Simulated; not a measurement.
# V4Co4Si4, PBE: a self-consistent calculation at fixed positions

Program: an electronic-structure code (development build), plane waves with its own PAW datasets. The cell matches entry 8102916 of the Crystallography Open Database, at 0.994 times its volume per atom.

## Input

Lengths are in Å, energies in eV and positions fractional. Keys for the starting density, mixing and convergence are left out.

```yaml
crystal:
  lattice:
    - [5.940658, 0.0, 0.0]
    - [0.0, 3.588582, 0.0]
    - [0.0, 0.0, 6.841096]
  atoms:
    - { symbol: V, position: [0.025, 0.25, 0.82161] }
    - { symbol: V, position: [0.475, 0.75, 0.32161] }
    - { symbol: V, position: [0.525, 0.25, 0.67839] }
    - { symbol: V, position: [0.975, 0.75, 0.17839] }
    - { symbol: Co, position: [0.14461, 0.25, 0.4399] }
    - { symbol: Co, position: [0.35539, 0.75, 0.9399] }
    - { symbol: Co, position: [0.64461, 0.25, 0.0601] }
    - { symbol: Co, position: [0.85539, 0.75, 0.5601] }
    - { symbol: Si, position: [0.2666, 0.25, 0.1243] }
    - { symbol: Si, position: [0.2334, 0.75, 0.6243] }
    - { symbol: Si, position: [0.7666, 0.25, 0.3757] }
    - { symbol: Si, position: [0.7334, 0.75, 0.8757] }
kpoints:
  mp_grid: { grid: [3, 5, 3], shift: [0.5, 0.5, 0.5] }
magnetization:
  spin_polarized: false
scf:
  occupations: { method: fermi_dirac }
  lower_state_search: "off"
hamiltonian:
  pseudopotentials: { kind: paw }
  xc: pbe
basis:
  ecutwfc: 420
```

## Result

- Free energy: -34704.7807 eV per cell, -2892.0651 eV per atom (its zero depends on the PAW datasets)
- Energy extrapolated to zero smearing: -34704.6422 eV per cell
- Valence electrons: 136
- k-points at the start of the run: 12
- Spin: not polarised

Electrons near each atom are the smooth valence density's integral over a sphere (radii in Å: V 1.40, Co 1.39, Si 1.40). The spheres may overlap, only waves up to 11 Å⁻¹ are summed, and the values aren't ionic charges.

| Atom | Electrons |
|---|---|
| V 1 | 12.31 |
| V 2 | 12.31 |
| V 3 | 12.31 |
| V 4 | 12.31 |
| Co 5 | 17.35 |
| Co 6 | 17.35 |
| Co 7 | 17.35 |
| Co 8 | 17.35 |
| Si 9 | 4.18 |
| Si 10 | 4.18 |
| Si 11 | 4.18 |
| Si 12 | 4.18 |

Long-wave Fourier components of the smooth valence density, as its integral over the cell times exp(-iG·r), in electrons:

| h k l | d, Å | Re | Im |
|---|---|---|---|
| 1 0 1 | 4.486 | -16.4 | 0.00 |
| 1 0 -1 | 4.486 | -16.4 | 0.00 |
| 0 0 2 | 3.421 | 16.7 | 0.00 |
| 0 1 1 | 3.178 | 8.42 | 0.00 |
| 0 1 -1 | 3.178 | -8.42 | 0.00 |
| 2 0 0 | 2.970 | 14.9 | 0.00 |
| 1 0 2 | 2.964 | 26.9 | 0.00 |
| 1 0 -2 | 2.964 | -26.9 | 0.00 |
| 1 1 1 | 2.802 | 31.0 | 0.00 |
| 1 1 -1 | 2.802 | 31.0 | 0.00 |
| 1 -1 1 | 2.802 | -31.0 | 0.00 |
| 1 -1 -1 | 2.802 | -31.0 | 0.00 |
| 2 0 1 | 2.725 | -8.07 | 0.00 |
| 2 0 -1 | 2.725 | 8.07 | 0.00 |

This state isn't known to be the ground state.
